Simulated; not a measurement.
# VCu2O6, r2SCAN +U: a self-consistent calculation at fixed positions

Program: an electronic-structure code (development build), plane waves with its own PAW datasets. The cell is a known structure type with other elements put in, at an estimated volume. It was generated, and needn't be a real material.

## Input

Lengths are in Å, energies in eV and positions fractional. Keys for the starting density, mixing and convergence are left out.

```yaml
crystal:
  lattice:
    - [0.0, 3.549201, 0.0]
    - [4.663159, -1.774601, 0.0]
    - [2.613809, 0.0, -6.266926]
  atoms:
    - { symbol: V, position: [0.0, 0.0, 0.0], spin: 2.0 }
    - { symbol: Cu, position: [0.8094, 0.6188, 0.6476], spin: -1.0 }
    - { symbol: Cu, position: [0.1906, 0.3812, 0.3524], spin: 1.0 }
    - { symbol: O, position: [0.657, 0.314, 0.8841] }
    - { symbol: O, position: [0.343, 0.686, 0.1159] }
    - { symbol: O, position: [0.9656, 0.9312, 0.7116] }
    - { symbol: O, position: [0.0344, 0.0688, 0.2884] }
    - { symbol: O, position: [0.6939, 0.3878, 0.436] }
    - { symbol: O, position: [0.3061, 0.6122, 0.564] }
kpoints:
  mp_grid: { grid: [6, 4, 3], shift: [0.5, 0.5, 0.0] }
magnetization:
  spin_polarized: true
scf:
  occupations: { method: fermi_dirac }
hamiltonian:
  pseudopotentials: { kind: paw }
  xc: r2scan
  hubbard:
    sites: [{ species: V, l: d, u_eff: 5.97 }]
    projectors: all-electron-ortho-atomic
basis:
  ecutwfc: 500
```

## Result

- Free energy: -19575.8901 eV per cell, -2175.0989 eV per atom (its zero depends on the PAW datasets)
- Energy extrapolated to zero smearing: -19575.7968 eV per cell
- Valence electrons: 87
- k-points at the start of the run: 36
- Spin: collinear
- Total spin moment of the cell: about -1.6 μB

Electrons near each atom are the smooth valence density's integral over a sphere (radii in Å: V 1.40, Cu 1.40, O 0.95). The spheres may overlap, only waves up to 11 Å⁻¹ are summed, and the values aren't ionic charges. The spin moments are the program's own, from other spheres that don't overlap.

| Atom | Electrons | Spin moment, μB |
|---|---|---|
| V 1 | 11.65 | 1.71 |
| Cu 2 | 20.53 | -0.54 |
| Cu 3 | 20.53 | -0.54 |
| O 4 | 5.68 | -0.34 |
| O 5 | 5.68 | -0.34 |
| O 6 | 5.61 | -0.56 |
| O 7 | 5.61 | -0.56 |
| O 8 | 5.58 | -0.22 |
| O 9 | 5.58 | -0.22 |

Eigenvalues of the Hubbard occupation matrices (spin up; spin down):

- V 1 3d: 0.07 0.22 0.26 0.96 0.99; 0.03 0.04 0.04 0.14 0.16

Long-wave Fourier components of the smooth valence density, as its integral over the cell times exp(-iG·r), in electrons:

| h k l | d, Å | Re | Im |
|---|---|---|---|
| 0 0 1 | 6.267 | -14.4 | 0.00 |
| 0 1 1 | 4.432 | 8.13 | 0.00 |
| 0 1 0 | 4.304 | -16.5 | 0.00 |
| 1 0 0 | 3.281 | 20.0 | 0.00 |
| 1 -1 0 | 3.281 | 20.0 | 0.00 |
| 0 1 2 | 3.182 | 35.4 | 0.00 |
| 0 0 2 | 3.134 | -0.53 | 0.00 |
| 1 0 1 | 3.100 | -26.3 | 0.00 |
| 1 -1 -1 | 3.100 | -26.3 | 0.00 |
| 0 1 -1 | 3.043 | 38.4 | 0.00 |
| 1 0 -1 | 2.746 | 22.6 | 0.00 |
| 1 -1 1 | 2.746 | 22.6 | 0.00 |
| 1 0 2 | 2.453 | 7.83 | 0.00 |
| 1 -1 -2 | 2.453 | 7.83 | 0.00 |

This state isn't known to be the ground state.
